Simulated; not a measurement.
# Al2Ce6, PBE: a self-consistent calculation at fixed positions

Program: an electronic-structure code (development build), plane waves with its own PAW datasets. The cell matches entry 1540060 of the Crystallography Open Database, at 1.006 times its volume per atom.

## Input

Lengths are in Å, energies in eV and positions fractional. Keys for the starting density, mixing and convergence are left out.

```yaml
crystal:
  lattice:
    - [7.05635418, 0.0, 0.0]
    - [-3.52817709, 6.11098506, 0.0]
    - [0.0, 0.0, 5.4613356]
  atoms:
    - { symbol: Al, position: [0.3333, 0.6667, 0.25] }
    - { symbol: Al, position: [0.6666, 0.3333, 0.75] }
    - { symbol: Ce, position: [0.8238, 0.6476, 0.25] }
    - { symbol: Ce, position: [0.1762, 0.8238, 0.75] }
    - { symbol: Ce, position: [0.3524, 0.1762, 0.25] }
    - { symbol: Ce, position: [0.1762, 0.3524, 0.75] }
    - { symbol: Ce, position: [0.8238, 0.1762, 0.25] }
    - { symbol: Ce, position: [0.6476, 0.8238, 0.75] }
kpoints:
  mp_grid: { grid: [3, 3, 4], shift: [0.0, 0.0, 0.0] }
magnetization:
  spin_polarized: true
scf:
  occupations: { method: fermi_dirac }
hamiltonian:
  pseudopotentials: { kind: paw }
  xc: pbe
basis:
  ecutwfc: 420
```

## Result

- Free energy: -40529.7803 eV per cell, -5066.2225 eV per atom (its zero depends on the PAW datasets)
- Energy extrapolated to zero smearing: -40529.2421 eV per cell
- Valence electrons: 78
- k-points at the start of the run: 12
- Spin: collinear
- Total spin moment of the cell: about 6.0 μB

Electrons near each atom are the smooth valence density's integral over a sphere (radii in Å: Al 1.40, Ce 1.40). The spheres may overlap, only waves up to 11 Å⁻¹ are summed, and the values aren't ionic charges. The spin moments are the program's own, from other spheres that don't overlap.

| Atom | Electrons | Spin moment, μB |
|---|---|---|
| Al 1 | 1.91 | -0.03 |
| Al 2 | 1.91 | -0.03 |
| Ce 3 | 9.41 | 0.85 |
| Ce 4 | 9.41 | 0.85 |
| Ce 5 | 9.41 | 0.85 |
| Ce 6 | 9.41 | 0.85 |
| Ce 7 | 9.41 | 0.85 |
| Ce 8 | 9.41 | 0.85 |

Long-wave Fourier components of the smooth valence density, as its integral over the cell times exp(-iG·r), in electrons:

| h k l | d, Å | Re | Im |
|---|---|---|---|
| 0 1 0 | 6.111 | 3.32 | 0.00 |
| 1 0 0 | 6.111 | 3.32 | 0.00 |
| 1 -1 0 | 6.111 | 3.32 | 0.00 |
| 0 1 1 | 4.072 | -11.4 | 0.00 |
| 0 1 -1 | 4.072 | 11.4 | 0.00 |
| 1 0 1 | 4.072 | 11.4 | 0.00 |
| 1 0 -1 | 4.072 | -11.4 | 0.00 |
| 1 -1 1 | 4.072 | -11.4 | 0.00 |
| 1 -1 -1 | 4.072 | 11.4 | 0.00 |
| 1 1 0 | 3.528 | -9.29 | 0.00 |
| 1 -2 0 | 3.528 | -9.29 | 0.00 |
| 2 -1 0 | 3.528 | -9.29 | 0.00 |
| 0 2 0 | 3.055 | -14.3 | 0.00 |
| 2 0 0 | 3.055 | -14.3 | 0.00 |

This state isn't known to be the ground state. An open f shell has many self-consistent states, and a run often ends in a higher one.
